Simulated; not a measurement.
# BYRh3, PBE: a self-consistent calculation at fixed positions

Program: an electronic-structure code (development build), plane waves with its own PAW datasets. The cell is a known structure type with other elements put in, at an estimated volume. It was generated, and needn't be a real material.

## Input

Lengths are in Å, energies in eV and positions fractional. Keys for the starting density, mixing and convergence are left out.

```yaml
crystal:
  lattice:
    - [4.108638, 0.0, 0.0]
    - [0.0, 4.108638, 0.0]
    - [0.0, 0.0, 4.108638]
  atoms:
    - { symbol: B, position: [0.5, 0.5, 0.5] }
    - { symbol: "Y", position: [0.0, 0.0, 0.0] }
    - { symbol: Rh, position: [0.0, 0.5, 0.5] }
    - { symbol: Rh, position: [0.5, 0.0, 0.5] }
    - { symbol: Rh, position: [0.5, 0.5, 0.0] }
kpoints:
  mp_grid: { grid: [5, 5, 5], shift: [0.0, 0.0, 0.0] }
magnetization:
  spin_polarized: false
scf:
  occupations: { method: fermi_dirac }
  lower_state_search: "off"
hamiltonian:
  pseudopotentials: { kind: paw }
  xc: pbe
basis:
  ecutwfc: 420
```

## Result

- Free energy: -23217.0077 eV per cell, -4643.4015 eV per atom (its zero depends on the PAW datasets)
- Energy extrapolated to zero smearing: -23216.9617 eV per cell
- Valence electrons: 65
- k-points at the start of the run: 10
- Spin: not polarised

Electrons near each atom are the smooth valence density's integral over a sphere (radii in Å: B 1.15, Y 1.40, Rh 1.40). The spheres may overlap, only waves up to 11 Å⁻¹ are summed, and the values aren't ionic charges.

| Atom | Electrons |
|---|---|
| B 1 | 3.63 |
| Y 2 | 9.09 |
| Rh 3 | 16.60 |
| Rh 4 | 16.60 |
| Rh 5 | 16.60 |

Long-wave Fourier components of the smooth valence density, as its integral over the cell times exp(-iG·r), in electrons:

| h k l | d, Å | Re | Im |
|---|---|---|---|
| 0 0 1 | 4.109 | -7.97 | 0.00 |
| 0 1 0 | 4.109 | -7.97 | 0.00 |
| 1 0 0 | 4.109 | -7.97 | 0.00 |
| 0 1 1 | 2.905 | -4.09 | 0.00 |
| 0 1 -1 | 2.905 | -4.09 | 0.00 |
| 1 0 1 | 2.905 | -4.09 | 0.00 |
| 1 0 -1 | 2.905 | -4.09 | 0.00 |
| 1 1 0 | 2.905 | -4.09 | 0.00 |
| 1 -1 0 | 2.905 | -4.09 | 0.00 |
| 1 1 1 | 2.372 | 28.2 | 0.00 |
| 1 1 -1 | 2.372 | 28.2 | 0.00 |
| 1 -1 1 | 2.372 | 28.2 | 0.00 |
| 1 -1 -1 | 2.372 | 28.2 | 0.00 |
| 0 0 2 | 2.054 | 24.3 | 0.00 |

This state isn't known to be the ground state.
